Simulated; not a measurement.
# Sm2Pd2, r2SCAN +U with spin-orbit coupling: a self-consistent calculation at fixed positions

Program: an electronic-structure code (development build), plane waves with its own PAW datasets. The cell is a known structure type with other elements put in, at an estimated volume. It was generated, and needn't be a real material.

## Input

Lengths are in Å, energies in eV and positions fractional. Keys for the starting density, mixing and convergence are left out.

```yaml
crystal:
  lattice:
    - [3.72669, 0.0, 0.0]
    - [1.863345, -5.261855, 0.0]
    - [0.0, 0.0, -4.536667]
  atoms:
    - { symbol: Sm, position: [0.14, 0.72, 0.75] }
    - { symbol: Sm, position: [0.86, 0.28, 0.25] }
    - { symbol: Pd, position: [0.415, 0.17, 0.75] }
    - { symbol: Pd, position: [0.585, 0.83, 0.25] }
kpoints:
  mp_grid: { grid: [5, 4, 4], shift: [0.5, 0.5, 0.0] }
magnetization:
  noncollinear: true
  spin_orbit: true
scf:
  occupations: { method: fermi_dirac }
hamiltonian:
  pseudopotentials: { kind: paw_fr }
  xc: r2scan
  hubbard:
    projectors: all-electron-ortho-atomic
    sites: [{ species: Sm, l: f, u_eff: 2.59 }]
basis:
  ecutwfc: 500
```

## Result

- Free energy: -30430.6953 eV per cell, -7607.6738 eV per atom (its zero depends on the PAW datasets)
- Energy extrapolated to zero smearing: -30430.5994 eV per cell
- Valence electrons: 68
- k-points at the start of the run: 40 (the crystal's symmetry wasn't imposed)
- Spin: spinor wavefunctions, with every site's spin moment under 0.01 μB

Electrons near each atom are the smooth valence density's integral over a sphere (radii in Å: Sm 1.40, Pd 1.40). The spheres may overlap, only waves up to 11 Å⁻¹ are summed, and the values aren't ionic charges.

| Atom | Electrons |
|---|---|
| Sm 1 | 13.83 |
| Sm 2 | 13.83 |
| Pd 3 | 17.44 |
| Pd 4 | 17.44 |

Eigenvalues of the Hubbard occupation matrices (spin and orbital together):

- Sm 1 4f: 0.00 0.00 0.00 0.00 0.00 0.00 0.01 0.01 0.89 0.89 0.95 0.95 0.96 0.96
- Sm 2 4f: 0.00 0.00 0.00 0.00 0.00 0.00 0.01 0.01 0.89 0.89 0.95 0.95 0.96 0.96

Long-wave Fourier components of the smooth valence density, as its integral over the cell times exp(-iG·r), in electrons:

| h k l | d, Å | Re | Im |
|---|---|---|---|
| 0 1 0 | 5.262 | 10.2 | 0.00 |
| 1 0 0 | 3.513 | -9.74 | 0.00 |
| 1 1 0 | 3.513 | -9.74 | 0.00 |
| 0 1 1 | 3.436 | 3.35 | 0.00 |
| 0 1 -1 | 3.436 | -3.35 | 0.00 |
| 1 0 1 | 2.778 | 23.6 | 0.00 |
| 1 0 -1 | 2.778 | -23.6 | 0.00 |
| 1 1 1 | 2.778 | -23.6 | 0.00 |
| 1 1 -1 | 2.778 | 23.6 | 0.00 |
| 0 2 0 | 2.631 | -25.5 | 0.00 |
| 1 2 0 | 2.554 | -12.2 | 0.00 |
| 1 -1 0 | 2.554 | -12.2 | 0.00 |
| 0 2 1 | 2.276 | 19.5 | 0.00 |
| 0 2 -1 | 2.276 | -19.5 | 0.00 |

A later search on this cell and these settings reached a lower state, so the state above isn't the ground state. An open f shell has many self-consistent states, and a run often ends in a higher one.
